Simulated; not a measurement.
# TiS, LDA +U: a self-consistent calculation at fixed positions

Program: an electronic-structure code (development build), plane waves with its own PAW datasets. The cell is a known structure type with other elements put in, at an estimated volume. It was generated, and needn't be a real material.

## Input

Lengths are in Å, energies in eV and positions fractional. Keys for the starting density, mixing and convergence are left out.

```yaml
crystal:
  lattice:
    - [0.0, 2.61648139, 2.61648139]
    - [2.61648139, 0.0, 2.61648139]
    - [2.61648139, 2.61648139, 0.0]
  atoms:
    - { symbol: Ti, position: [0.0, 0.0, 0.0], spin: 2.0 }
    - { symbol: S, position: [0.5, 0.5, 0.5] }
kpoints:
  mp_grid: { grid: [6, 6, 6], shift: [0.0, 0.0, 0.0] }
magnetization:
  spin_polarized: true
scf:
  occupations: { method: fermi_dirac, width: 0.0248 }
hamiltonian:
  pseudopotentials: { kind: paw }
  xc: lda
  hubbard:
    projectors: all-electron-ortho-atomic
    sites: [{ species: Ti, l: d, u_eff: 4.69 }]
basis:
  ecutwfc: 420
```

## Result

- Free energy: -3319.2636 eV per cell, -1659.6318 eV per atom (its zero depends on the PAW datasets)
- Energy extrapolated to zero smearing: -3319.2636 eV per cell
- Valence electrons: 18
- k-points at the start of the run: 112 (the crystal's symmetry wasn't imposed)
- Spin: collinear
- Total spin moment of the cell: about 2.0 μB

Electrons near each atom are the smooth valence density's integral over a sphere (radii in Å: Ti 1.40, S 1.32). The spheres may overlap, only waves up to 11 Å⁻¹ are summed, and the values aren't ionic charges. The spin moments are the program's own, from other spheres that don't overlap.

| Atom | Electrons | Spin moment, μB |
|---|---|---|
| Ti 1 | 10.75 | 1.58 |
| S 2 | 5.53 | 0.01 |

Eigenvalues of the Hubbard occupation matrices (spin up; spin down):

- Ti 1 3d: 0.06 0.15 0.15 0.98 0.98; 0.03 0.03 0.04 0.13 0.13

Long-wave Fourier components of the smooth valence density, as the integral over the cell of the density times exp(-iG·r), in electrons:

| h k l | d, Å | Re | Im |
|---|---|---|---|
| 0 0 1 | 3.021 | 4.62 | 0.00 |
| 0 1 0 | 3.021 | 4.69 | 0.00 |
| 1 0 0 | 3.021 | 4.62 | 0.00 |
| 1 1 1 | 3.021 | 4.62 | 0.00 |
| 0 1 1 | 2.616 | 8.56 | 0.00 |
| 1 0 1 | 2.616 | 8.56 | 0.00 |
| 1 1 0 | 2.616 | 8.56 | 0.00 |
| 0 1 -1 | 1.850 | 5.05 | 0.00 |
| 1 0 -1 | 1.850 | 4.84 | 0.00 |
| 1 1 2 | 1.850 | 4.83 | 0.00 |
| 1 2 1 | 1.850 | 5.05 | 0.00 |
| 1 -1 0 | 1.850 | 5.05 | 0.00 |
| 2 1 1 | 1.850 | 4.84 | 0.00 |
| 0 1 2 | 1.578 | 3.19 | 0.00 |

This state isn't known to be the ground state.
